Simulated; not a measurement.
# Hg4Rh4Eu4, r2SCAN: a self-consistent calculation at fixed positions

Program: an electronic-structure code (development build), plane waves with its own PAW datasets. The cell is a known structure type with other elements put in, at an estimated volume. It was generated, and needn't be a real material.

## Input

Lengths are in Å, energies in eV and positions fractional. Keys for the starting density, mixing and convergence are left out.

```yaml
crystal:
  lattice:
    - [7.531485, 0.0, 0.0]
    - [0.0, 4.440739, 0.0]
    - [0.0, 0.0, 8.720933]
  atoms:
    - { symbol: Hg, position: [0.14035, 0.25, 0.06277] }
    - { symbol: Hg, position: [0.35965, 0.75, 0.56277] }
    - { symbol: Hg, position: [0.64035, 0.25, 0.43723] }
    - { symbol: Hg, position: [0.85965, 0.75, 0.93723] }
    - { symbol: Rh, position: [0.2651, 0.25, 0.37271] }
    - { symbol: Rh, position: [0.2349, 0.75, 0.87271] }
    - { symbol: Rh, position: [0.7651, 0.25, 0.12729] }
    - { symbol: Rh, position: [0.7349, 0.75, 0.62729] }
    - { symbol: Eu, position: [0.033, 0.25, 0.68027] }
    - { symbol: Eu, position: [0.467, 0.75, 0.18027] }
    - { symbol: Eu, position: [0.533, 0.25, 0.81973] }
    - { symbol: Eu, position: [0.967, 0.75, 0.31973] }
kpoints:
  mp_grid: { grid: [3, 4, 2], shift: [0.0, 0.5, 0.5] }
magnetization:
  spin_polarized: false
scf:
  occupations: { method: fermi_dirac }
  lower_state_search: standard
hamiltonian:
  pseudopotentials: { kind: paw }
  xc: r2scan
basis:
  ecutwfc: 500
```

## Result

- Free energy: -116069.3741 eV per cell, -9672.4478 eV per atom (its zero depends on the PAW datasets)
- Energy extrapolated to zero smearing: -116069.1233 eV per cell
- Valence electrons: 216
- k-points at the start of the run: 12 (the crystal's symmetry wasn't imposed)
- Spin: not polarised

Electrons near each atom are the smooth valence density's integral over a sphere (radii in Å: Hg 1.40, Rh 1.40, Eu 1.40). The spheres may overlap, only waves up to 11 Å⁻¹ are summed, and the values aren't ionic charges.

| Atom | Electrons |
|---|---|
| Hg 1 | 18.65 |
| Hg 2 | 18.65 |
| Hg 3 | 18.65 |
| Hg 4 | 18.65 |
| Rh 5 | 16.16 |
| Rh 6 | 16.16 |
| Rh 7 | 16.16 |
| Rh 8 | 16.16 |
| Eu 9 | 14.63 |
| Eu 10 | 14.63 |
| Eu 11 | 14.63 |
| Eu 12 | 14.63 |

Long-wave Fourier components of the smooth valence density, as its integral over the cell times exp(-iG·r), in electrons:

| h k l | d, Å | Re | Im |
|---|---|---|---|
| 1 0 1 | 5.700 | 21.4 | 0.00 |
| 1 0 -1 | 5.700 | 21.4 | 0.00 |
| 0 0 2 | 4.361 | 11.0 | 0.00 |
| 0 1 1 | 3.957 | -17.9 | 0.00 |
| 0 1 -1 | 3.957 | 17.9 | 0.00 |
| 1 0 2 | 3.774 | 11.0 | 0.00 |
| 1 0 -2 | 3.774 | -11.0 | 0.00 |
| 2 0 0 | 3.766 | -19.4 | 0.00 |
| 1 1 1 | 3.503 | -2.67 | 0.00 |
| 1 1 -1 | 3.503 | -2.67 | 0.00 |
| 1 -1 1 | 3.503 | 2.67 | 0.00 |
| 1 -1 -1 | 3.503 | 2.67 | 0.00 |
| 2 0 1 | 3.457 | 1.05 | 0.00 |
| 2 0 -1 | 3.457 | -1.05 | 0.00 |

This state isn't known to be the ground state.
